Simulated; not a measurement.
# Mn2As2, a composed functional: a self-consistent calculation at fixed positions

Program: an electronic-structure code (development build), plane waves with its own PAW datasets. The cell is a crystal's, with a point defect. It was generated, and needn't be a real material.

## Input

Lengths are in Å, energies in eV and positions fractional. Keys for the starting density, mixing and convergence are left out.

```yaml
crystal:
  lattice:
    - [4.055637, 0.084849, -0.082735]
    - [-1.954337, 3.399194, 0.01853]
    - [-0.117753, -0.037532, 5.585981]
  atoms:
    - { symbol: Mn, position: [0.915762, 0.92302, 0.024342] }
    - { symbol: As, position: [0.923582, 0.909388, 0.463045] }
    - { symbol: Mn, position: [0.25698, 0.595171, 0.28612] }
    - { symbol: As, position: [0.620855, 0.286933, 0.768913] }
kpoints:
  mp_grid: { grid: [5, 5, 3], shift: [0.5, 0.5, 0.0] }
magnetization:
  spin_polarized: false
scf:
  occupations: { method: gaussian, width: 0.2851 }
  lower_state_search: "off"
hamiltonian:
  pseudopotentials: { kind: paw }
  xc: { exchange: rpbe, correlation: lyp }
basis:
  ecutwfc: 420
```

## Result

- Free energy: -17528.7855 eV per cell, -4382.1964 eV per atom (its zero depends on the PAW datasets)
- Energy extrapolated to zero smearing: -17528.5803 eV per cell
- Valence electrons: 60
- k-points at the start of the run: 38
- Spin: not polarised

Electrons near each atom are the smooth valence density's integral over a sphere (radii in Å: Mn 1.40, As 1.40). The spheres may overlap, only waves up to 11 Å⁻¹ are summed, and the values aren't ionic charges.

| Atom | Electrons |
|---|---|
| Mn 1 | 14.31 |
| As 2 | 14.16 |
| Mn 3 | 14.32 |
| As 4 | 13.85 |

Long-wave Fourier components of the smooth valence density, as its integral over the cell times exp(-iG·r), in electrons:

| h k l | d, Å | Re | Im |
|---|---|---|---|
| 0 0 1 | 5.582 | -1.01 | -5.01 |
| 1 0 0 | 3.556 | 11.1 | 7.12 |
| 0 1 0 | 3.439 | 7.32 | 6.85 |
| 1 -1 0 | 3.428 | 10.6 | -0.31 |
| 1 0 -1 | 3.058 | 14.7 | 14.3 |
| 1 -1 -1 | 2.959 | -15.8 | 1.90 |
| 0 1 -1 | 2.944 | -14.7 | -5.58 |
| 1 0 1 | 2.943 | -15.5 | -6.32 |
| 0 1 1 | 2.912 | 19.5 | -0.27 |
| 1 -1 1 | 2.884 | 17.8 | -5.14 |
| 0 0 2 | 2.791 | -0.20 | 7.91 |
| 1 0 -2 | 2.242 | 17.1 | 10.0 |
| 1 -1 -2 | 2.196 | 23.6 | 1.83 |
| 0 1 -2 | 2.180 | 21.5 | 13.2 |

This state isn't known to be the ground state.
